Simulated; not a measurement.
# ReO6Sr2Co, LDA: a self-consistent calculation at fixed positions

Program: an electronic-structure code (development build), plane waves with its own PAW datasets. The cell is a known structure type with other elements put in, then strained and with its atoms displaced. It was generated, and needn't be a real material.

## Input

Lengths are in Å, energies in eV and positions fractional. Keys for the starting density, mixing and convergence are left out.

```yaml
crystal:
  lattice:
    - [-0.003723, 3.97909, 3.973805]
    - [3.974158, -0.000385, 3.970467]
    - [3.971884, 3.973478, 0.001889]
  atoms:
    - { symbol: Re, position: [0.995296, 0.996892, 0.000273], spin: 2.0 }
    - { symbol: O, position: [0.755273, 0.257008, 0.241737] }
    - { symbol: O, position: [0.262029, 0.738515, 0.257536] }
    - { symbol: O, position: [0.228895, 0.780527, 0.74676] }
    - { symbol: O, position: [0.767517, 0.244431, 0.741417] }
    - { symbol: O, position: [0.254926, 0.250111, 0.746856] }
    - { symbol: O, position: [0.725254, 0.772823, 0.22087] }
    - { symbol: Sr, position: [0.24423, 0.289875, 0.237868] }
    - { symbol: Sr, position: [0.753969, 0.74819, 0.76023] }
    - { symbol: Co, position: [0.50917, 0.496582, 0.492483], spin: 3.0 }
kpoints:
  mp_grid: { grid: [4, 4, 4], shift: [0.0, 0.0, 0.0] }
magnetization:
  spin_polarized: true
  magnetic_field: -338.34
scf:
  occupations: { method: fermi_dirac, width: 0.0193 }
hamiltonian:
  pseudopotentials: { kind: paw }
  xc: lda
basis:
  ecutwfc: 420
```

## Result

- Free energy: -25895.9565 eV per cell, -2589.5957 eV per atom (its zero depends on the PAW datasets)
- Energy extrapolated to zero smearing: -25895.9521 eV per cell
- Valence electrons: 88
- k-points at the start of the run: 36
- Spin: collinear
- Total spin moment of the cell: about -2.2 μB

Electrons near each atom are the smooth valence density's integral over a sphere (radii in Å: Re 1.40, O 0.95, Sr 1.40, Co 1.39). The spheres may overlap, only waves up to 11 Å⁻¹ are summed, and the values aren't ionic charges. The spin moments are the program's own, from other spheres that don't overlap.

| Atom | Electrons | Spin moment, μB |
|---|---|---|
| Re 1 | 14.31 | 0.21 |
| O 2 | 5.67 | -0.05 |
| O 3 | 5.64 | -0.06 |
| O 4 | 5.71 | 0.00 |
| O 5 | 5.69 | -0.04 |
| O 6 | 5.65 | -0.05 |
| O 7 | 5.68 | -0.03 |
| Sr 8 | 8.02 | 0.00 |
| Sr 9 | 8.03 | 0.00 |
| Co 10 | 17.12 | -2.23 |

Long-wave Fourier components of the smooth valence density, as its integral over the cell times exp(-iG·r), in electrons:

| h k l | d, Å | Re | Im |
|---|---|---|---|
| 1 0 0 | 4.594 | -3.01 | 1.10 |
| 0 1 0 | 4.589 | -3.93 | -0.08 |
| 1 1 1 | 4.588 | -4.33 | 0.15 |
| 0 0 1 | 4.585 | -2.05 | -0.61 |
| 1 0 1 | 3.977 | 21.9 | 3.45 |
| 0 1 1 | 3.975 | 22.3 | 4.26 |
| 1 1 0 | 3.971 | 22.2 | 0.39 |
| 1 -1 0 | 2.813 | 19.4 | 1.14 |
| 2 1 1 | 2.812 | 19.7 | -0.90 |
| 1 0 -1 | 2.810 | 19.4 | -1.63 |
| 1 1 2 | 2.809 | 19.1 | 2.03 |
| 1 2 1 | 2.809 | 19.2 | 0.26 |
| 0 1 -1 | 2.808 | 19.3 | -1.46 |
| 2 0 1 | 2.400 | -6.44 | 0.78 |

This state isn't known to be the ground state.
